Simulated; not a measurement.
# Pd3Pb4Cs2, PBE: a self-consistent calculation at fixed positions

Program: an electronic-structure code (development build), plane waves with its own PAW datasets. The cell is a known structure type with other elements put in, then strained and with its atoms displaced. It was generated, and needn't be a real material.

## Input

Lengths are in Å, energies in eV and positions fractional. Keys for the starting density, mixing and convergence are left out.

```yaml
crystal:
  lattice:
    - [-5.691401, -0.042366, 3.163019]
    - [5.797404, -0.169048, 3.343175]
    - [-0.02632, 7.244399, 3.028119]
  atoms:
    - { symbol: Pd, position: [0.980612, 0.989395, 0.034711] }
    - { symbol: Pb, position: [0.755567, 0.077389, 0.235143] }
    - { symbol: Pb, position: [0.337579, 0.954667, 0.7546] }
    - { symbol: Pb, position: [0.969301, 0.301852, 0.756472] }
    - { symbol: Pb, position: [0.084276, 0.735464, 0.223477] }
    - { symbol: Pd, position: [0.056503, 0.531775, 0.975938] }
    - { symbol: Pd, position: [0.539946, 0.971768, 0.008692] }
    - { symbol: Cs, position: [0.619564, 0.67494, 0.689562] }
    - { symbol: Cs, position: [0.315127, 0.31266, 0.31249] }
kpoints:
  mp_grid: { grid: [4, 4, 3], shift: [0.5, 0.5, 0.5] }
magnetization:
  spin_polarized: false
scf:
  occupations: { method: fermi_dirac, width: 0.0325 }
  lower_state_search: "off"
hamiltonian:
  pseudopotentials: { kind: paw }
  xc: pbe
basis:
  ecutwfc: 420
```

## Result

- Free energy: -79883.6198 eV per cell, -8875.9578 eV per atom (its zero depends on the PAW datasets)
- Energy extrapolated to zero smearing: -79883.6148 eV per cell
- Valence electrons: 128
- k-points at the start of the run: 24
- Spin: not polarised

Electrons near each atom are the smooth valence density's integral over a sphere (radii in Å: Pd 1.40, Pb 1.40, Cs 1.40). The spheres may overlap, only waves up to 11 Å⁻¹ are summed, and the values aren't ionic charges.

| Atom | Electrons |
|---|---|
| Pd 1 | 17.60 |
| Pb 2 | 12.40 |
| Pb 3 | 12.18 |
| Pb 4 | 12.22 |
| Pb 5 | 12.26 |
| Pd 6 | 17.61 |
| Pd 7 | 17.63 |
| Cs 8 | 6.72 |
| Cs 9 | 6.71 |

Long-wave Fourier components of the smooth valence density, as its integral over the cell times exp(-iG·r), in electrons:

| h k l | d, Å | Re | Im |
|---|---|---|---|
| 0 0 1 | 7.338 | 48.0 | -1.78 |
| 1 -1 0 | 5.741 | -27.9 | 15.3 |
| 0 1 0 | 5.459 | 26.7 | 5.14 |
| 1 0 0 | 5.293 | 23.3 | -2.94 |
| 0 1 1 | 5.223 | 21.0 | -0.59 |
| 1 0 1 | 5.141 | 24.1 | -6.02 |
| 1 -1 1 | 4.567 | -21.8 | 0.88 |
| 1 -1 -1 | 4.478 | -16.2 | 15.4 |
| 0 1 -1 | 3.846 | 12.1 | 14.5 |
| 1 0 -1 | 3.761 | 10.4 | 6.22 |
| 0 0 2 | 3.669 | -3.00 | -6.41 |
| 0 1 2 | 3.606 | 9.96 | -4.46 |
| 1 0 2 | 3.601 | 10.0 | 0.68 |
| 1 -2 0 | 3.295 | -12.6 | 7.79 |

This state isn't known to be the ground state.
